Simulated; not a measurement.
# Rb4Mn2Na2O8, r2SCAN: a self-consistent calculation at fixed positions

Program: an electronic-structure code (development build), plane waves with its own PAW datasets. The cell is strained, with displaced atoms. It was generated, and needn't be a real material.

## Input

Lengths are in Å, energies in eV and positions fractional. Keys for the starting density, mixing and convergence are left out.

```yaml
crystal:
  lattice:
    - [5.926681, -0.011426, -0.004887]
    - [-0.01157, 6.012101, -0.022055]
    - [-0.315525, -0.028694, 7.972533]
  atoms:
    - { symbol: Rb, position: [0.300238, 0.254458, 0.51878] }
    - { symbol: Rb, position: [0.687935, 0.743838, 0.508912] }
    - { symbol: Rb, position: [0.851125, 0.241246, 0.823286] }
    - { symbol: Rb, position: [0.151375, 0.743331, 0.185546] }
    - { symbol: Mn, position: [0.792576, 0.237787, 0.252621] }
    - { symbol: Mn, position: [0.21616, 0.767734, 0.742021] }
    - { symbol: Na, position: [0.357539, 0.233755, 0.025444] }
    - { symbol: Na, position: [0.626376, 0.752293, 0.962846] }
    - { symbol: O, position: [0.806939, 0.25093, 0.464459] }
    - { symbol: O, position: [0.223467, 0.734835, 0.520341] }
    - { symbol: O, position: [0.05445, 0.262871, 0.182791] }
    - { symbol: O, position: [0.945597, 0.751114, 0.818395] }
    - { symbol: O, position: [0.635216, 0.026462, 0.1814] }
    - { symbol: O, position: [0.35711, 0.540458, 0.819904] }
    - { symbol: O, position: [0.352464, 0.966722, 0.822328] }
    - { symbol: O, position: [0.645247, 0.480952, 0.180377] }
kpoints:
  mp_grid: { grid: [3, 3, 3], shift: [0.0, 0.5, 0.0] }
magnetization:
  spin_polarized: false
scf:
  occupations: { method: gaussian, width: 0.0571 }
  lower_state_search: "off"
hamiltonian:
  pseudopotentials: { kind: paw }
  xc: r2scan
basis:
  ecutwfc: 500
```

## Result

- Free energy: -28451.9914 eV per cell, -1778.2495 eV per atom (its zero depends on the PAW datasets)
- Energy extrapolated to zero smearing: -28451.9622 eV per cell
- Valence electrons: 132
- k-points at the start of the run: 14
- Spin: not polarised

Electrons near each atom are the smooth valence density's integral over a sphere (radii in Å: Rb 1.40, Mn 1.40, Na 1.40, O 0.95). The spheres may overlap, only waves up to 11 Å⁻¹ are summed, and the values aren't ionic charges.

| Atom | Electrons |
|---|---|
| Rb 1 | 7.48 |
| Rb 2 | 7.48 |
| Rb 3 | 7.47 |
| Rb 4 | 7.47 |
| Mn 5 | 17.19 |
| Mn 6 | 17.39 |
| Na 7 | 8.42 |
| Na 8 | 8.46 |
| O 9 | 5.68 |
| O 10 | 5.64 |
| O 11 | 5.71 |
| O 12 | 5.67 |
| O 13 | 5.72 |
| O 14 | 5.68 |
| O 15 | 5.86 |
| O 16 | 5.61 |

Long-wave Fourier components of the smooth valence density, as its integral over the cell times exp(-iG·r), in electrons:

| h k l | d, Å | Re | Im |
|---|---|---|---|
| 0 0 1 | 7.972 | 9.84 | 1.07 |
| 0 1 0 | 6.012 | 1.91 | 1.11 |
| 1 0 0 | 5.922 | -1.53 | -1.46 |
| 1 0 -1 | 4.848 | -34.3 | 1.95 |
| 0 1 -1 | 4.817 | 33.4 | -1.69 |
| 0 1 1 | 4.783 | -30.0 | 0.81 |
| 1 0 1 | 4.665 | 19.9 | -1.12 |
| 1 -1 0 | 4.228 | -20.6 | 2.90 |
| 1 1 0 | 4.210 | 19.7 | -3.43 |
| 0 0 2 | 3.986 | -16.3 | -0.19 |
| 1 1 -1 | 3.776 | -5.05 | -0.54 |
| 1 -1 -1 | 3.772 | -0.08 | -3.26 |
| 1 -1 1 | 3.699 | 13.8 | 0.84 |
| 1 1 1 | 3.672 | -11.8 | -0.37 |

This state isn't known to be the ground state.
